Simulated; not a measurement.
# Er3Te5KLa, a composed functional: a self-consistent calculation at fixed positions

Program: an electronic-structure code (development build), plane waves with its own PAW datasets. The cell is a stack of two films. It was generated, and needn't be a real material.

## Input

Lengths are in Å, energies in eV and positions fractional. Keys for the starting density, mixing and convergence are left out.

```yaml
crystal:
  lattice:
    - [4.501797, -0.005661, -0.012587]
    - [2.255799, -3.898567, -0.007812]
    - [-0.054674, 0.007615, 19.477782]
  atoms:
    - { symbol: Er, position: [0.578559, 0.632418, 0.045599] }
    - { symbol: Er, position: [0.92473, 0.945816, 0.219635] }
    - { symbol: Er, position: [0.245593, 0.303545, 0.395341] }
    - { symbol: Te, position: [0.260405, 0.294246, 0.132831] }
    - { symbol: Te, position: [0.574736, 0.624223, 0.305641] }
    - { symbol: Te, position: [0.926684, 0.951562, 0.481897] }
    - { symbol: K, position: [0.114188, 0.220416, 0.913971] }
    - { symbol: Te, position: [0.113048, 0.242803, 0.604279] }
    - { symbol: Te, position: [0.425347, 0.541192, 0.794584] }
    - { symbol: La, position: [0.78228, 0.910063, 0.691863] }
kpoints:
  mp_grid: { grid: [5, 5, 1], shift: [0.0, 0.5, 0.0] }
magnetization:
  spin_polarized: false
scf:
  occupations: { method: fermi_dirac, width: 0.0537 }
  lower_state_search: "off"
hamiltonian:
  pseudopotentials: { kind: paw }
  xc:
    exchange: { pbe: { weight: 1.0, kappa: 0.571, mu: 0.2125 } }
    correlation: pbe
basis:
  ecutwfc: 420
```

## Result

- Free energy: -78822.2464 eV per cell, -7882.2246 eV per atom (its zero depends on the PAW datasets)
- Energy extrapolated to zero smearing: -78821.8447 eV per cell
- Valence electrons: 166
- k-points at the start of the run: 13
- Spin: not polarised

Electrons near each atom are the smooth valence density's integral over a sphere (radii in Å: Er 1.40, Te 1.40, K 1.40, La 1.40). The spheres may overlap, only waves up to 11 Å⁻¹ are summed, and the values aren't ionic charges.

| Atom | Electrons |
|---|---|
| Er 1 | 19.98 |
| Er 2 | 20.02 |
| Er 3 | 19.97 |
| Te 4 | 14.27 |
| Te 5 | 14.27 |
| Te 6 | 14.13 |
| K 7 | 7.86 |
| Te 8 | 14.19 |
| Te 9 | 14.18 |
| La 10 | 8.19 |

Long-wave Fourier components of the smooth valence density, as its integral over the cell times exp(-iG·r), in electrons:

| h k l | d, Å | Re | Im |
|---|---|---|---|
| 0 0 1 | 19.477 | -7.16 | -29.7 |
| 0 0 2 | 9.739 | -7.22 | -6.51 |
| 0 0 3 | 6.492 | -0.56 | -15.3 |
| 0 0 4 | 4.869 | -2.67 | -4.83 |
| 1 1 0 | 3.902 | -0.19 | -4.53 |
| 0 1 0 | 3.896 | -6.01 | -8.75 |
| 0 0 5 | 3.896 | 17.4 | -16.9 |
| 1 0 0 | 3.894 | 4.06 | -13.4 |
| 1 1 -1 | 3.830 | 3.82 | -21.1 |
| 1 1 1 | 3.822 | 13.7 | -13.3 |
| 1 0 -1 | 3.821 | -27.5 | 9.74 |
| 0 1 -1 | 3.821 | -21.1 | 20.9 |
| 0 1 1 | 3.820 | -14.0 | 9.89 |
| 1 0 1 | 3.815 | -21.7 | 3.93 |

This state isn't known to be the ground state.
